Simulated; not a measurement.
# KCrF6Cs2, PBE +U: a self-consistent calculation at fixed positions

Program: an electronic-structure code (development build), plane waves with its own PAW datasets. The cell is strained, with displaced atoms. It was generated, and needn't be a real material.

## Input

Lengths are in Å, energies in eV and positions fractional. Keys for the starting density, mixing and convergence are left out.

```yaml
crystal:
  lattice:
    - [0.007687, 4.551933, 4.544009]
    - [4.554628, -0.003201, 4.554897]
    - [4.549453, 4.557645, 0.001974]
  atoms:
    - { symbol: K, position: [0.443047, 0.493961, 0.486587] }
    - { symbol: Cr, position: [0.996098, 0.010589, 0.978097] }
    - { symbol: F, position: [0.80214, 0.193939, 0.215143] }
    - { symbol: F, position: [0.201422, 0.766686, 0.245095] }
    - { symbol: F, position: [0.129397, 0.803203, 0.835825] }
    - { symbol: F, position: [0.782361, 0.226854, 0.810895] }
    - { symbol: F, position: [0.226764, 0.163372, 0.807021] }
    - { symbol: F, position: [0.789255, 0.782454, 0.173292] }
    - { symbol: Cs, position: [0.276933, 0.220786, 0.261403] }
    - { symbol: Cs, position: [0.793228, 0.76819, 0.710935] }
kpoints:
  mp_grid: { grid: [4, 4, 4], shift: [0.0, 0.5, 0.0] }
magnetization:
  spin_polarized: true
scf:
  occupations: { method: fermi_dirac, width: 0.1413 }
hamiltonian:
  pseudopotentials: { kind: paw }
  xc: pbe
  hubbard:
    projectors: all-electron-ortho-atomic
    sites:
      - { species: Cr, l: d, u_eff: 6.49 }
      - { species: F, l: p, u_eff: 0.0 }
    v: [{ species: [Cr, F], l: [d, p], v: 1.4, r_cut: 1.952 }]
basis:
  ecutwfc: 420
```

## Result

- Free energy: -21113.7916 eV per cell, -2111.3792 eV per atom (its zero depends on the PAW datasets)
- Energy extrapolated to zero smearing: -21113.7916 eV per cell
- Valence electrons: 83
- k-points at the start of the run: 32
- Spin: collinear
- Total spin moment of the cell: about 3.0 μB

Electrons near each atom are the smooth valence density's integral over a sphere (radii in Å: K 1.40, Cr 1.40, F 0.96, Cs 1.40). The spheres may overlap, only waves up to 11 Å⁻¹ are summed, and the values aren't ionic charges. The spin moments are the program's own, from other spheres that don't overlap.

| Atom | Electrons | Spin moment, μB |
|---|---|---|
| K 1 | 7.94 | 0.00 |
| Cr 2 | 15.65 | 2.04 |
| F 3 | 6.74 | 0.01 |
| F 4 | 6.73 | 0.00 |
| F 5 | 6.89 | 0.05 |
| F 6 | 6.78 | 0.02 |
| F 7 | 6.79 | 0.02 |
| F 8 | 6.73 | -0.01 |
| Cs 9 | 6.70 | 0.00 |
| Cs 10 | 6.71 | 0.00 |

Long-wave Fourier components of the smooth valence density, as its integral over the cell times exp(-iG·r), in electrons:

| h k l | d, Å | Re | Im |
|---|---|---|---|
| 0 1 0 | 5.263 | 17.3 | -0.01 |
| 1 1 1 | 5.258 | 13.5 | -2.14 |
| 0 0 1 | 5.255 | 15.5 | -0.26 |
| 1 0 0 | 5.246 | 18.2 | -0.73 |
| 1 0 1 | 4.556 | 20.3 | 8.37 |
| 1 1 0 | 4.548 | 21.3 | 6.45 |
| 0 1 1 | 4.548 | 22.8 | 2.72 |
| 0 1 -1 | 3.222 | 13.9 | -3.60 |
| 1 2 1 | 3.221 | 12.9 | -2.59 |
| 1 1 2 | 3.220 | 12.3 | 11.3 |
| 1 -1 0 | 3.218 | 14.5 | -3.42 |
| 2 1 1 | 3.216 | 9.66 | 5.04 |
| 1 0 -1 | 3.212 | 16.4 | -0.52 |
| 1 -1 1 | 2.748 | 8.15 | 0.58 |

This state isn't known to be the ground state.
